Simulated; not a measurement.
# Pt4Mn4Sb4, PBE: a self-consistent calculation at fixed positions

Program: an electronic-structure code (development build), plane waves with its own PAW datasets. The cell is strained, with displaced atoms. It was generated, and needn't be a real material.

## Input

Lengths are in Å, energies in eV and positions fractional. Keys for the starting density, mixing and convergence are left out.

```yaml
crystal:
  lattice:
    - [-2.929261, 3.030657, 6.270362]
    - [3.242622, -3.070889, 6.447159]
    - [3.123766, 3.088597, 0.068282]
  atoms:
    - { symbol: Pt, position: [0.136783, 0.122431, 0.508053] }
    - { symbol: Pt, position: [0.129589, 0.628774, 0.018752] }
    - { symbol: Pt, position: [0.628805, 0.137277, 0.011443] }
    - { symbol: Pt, position: [0.63613, 0.629942, 0.481262] }
    - { symbol: Mn, position: [0.017199, 0.977493, 0.005644] }
    - { symbol: Mn, position: [0.008145, 0.499944, 0.494253] }
    - { symbol: Mn, position: [0.506795, 0.992367, 0.47998] }
    - { symbol: Mn, position: [0.497315, 0.513361, 0.960949] }
    - { symbol: Sb, position: [0.253675, 0.271463, 0.037423] }
    - { symbol: Sb, position: [0.234511, 0.756323, 0.498544] }
    - { symbol: Sb, position: [0.751032, 0.232822, 0.473659] }
    - { symbol: Sb, position: [0.738429, 0.760498, 0.96203] }
kpoints:
  mp_grid: { grid: [3, 3, 4], shift: [0.0, 0.5, 0.5] }
magnetization:
  spin_polarized: false
scf:
  occupations: { method: fermi_dirac }
  lower_state_search: "off"
hamiltonian:
  pseudopotentials: { kind: paw }
  xc: pbe
basis:
  ecutwfc: 420
```

## Result

- Free energy: -91620.8655 eV per cell, -7635.0721 eV per atom (its zero depends on the PAW datasets)
- Energy extrapolated to zero smearing: -91620.2836 eV per cell
- Valence electrons: 192
- k-points at the start of the run: 18
- Spin: not polarised

Electrons near each atom are the smooth valence density's integral over a sphere (radii in Å: Pt 1.40, Mn 1.40, Sb 1.40). The spheres may overlap, only waves up to 11 Å⁻¹ are summed, and the values aren't ionic charges.

| Atom | Electrons |
|---|---|
| Pt 1 | 17.08 |
| Pt 2 | 17.24 |
| Pt 3 | 17.19 |
| Pt 4 | 17.10 |
| Mn 5 | 14.27 |
| Mn 6 | 14.26 |
| Mn 7 | 14.28 |
| Mn 8 | 14.24 |
| Sb 9 | 13.19 |
| Sb 10 | 13.19 |
| Sb 11 | 13.18 |
| Sb 12 | 13.16 |

Long-wave Fourier components of the smooth valence density, as its integral over the cell times exp(-iG·r), in electrons:

| h k l | d, Å | Re | Im |
|---|---|---|---|
| 0 1 0 | 7.300 | 0.87 | 3.90 |
| 1 0 0 | 7.034 | -0.09 | -1.91 |
| 1 1 0 | 6.353 | -0.03 | 4.17 |
| 0 0 1 | 4.391 | -0.77 | -4.98 |
| 1 -1 0 | 4.337 | -0.42 | 0.02 |
| 1 2 0 | 3.867 | 5.96 | 0.43 |
| 0 1 1 | 3.807 | -7.45 | -1.02 |
| 2 1 0 | 3.747 | 3.28 | 0.42 |
| 1 0 1 | 3.739 | -3.92 | -2.56 |
| 0 1 -1 | 3.720 | 1.80 | 3.07 |
| 1 0 -1 | 3.711 | 0.06 | 0.15 |
| 1 1 1 | 3.665 | 12.1 | 51.8 |
| 0 2 0 | 3.650 | 2.48 | -45.4 |
| 1 1 -1 | 3.562 | 7.46 | 46.1 |

This state isn't known to be the ground state.
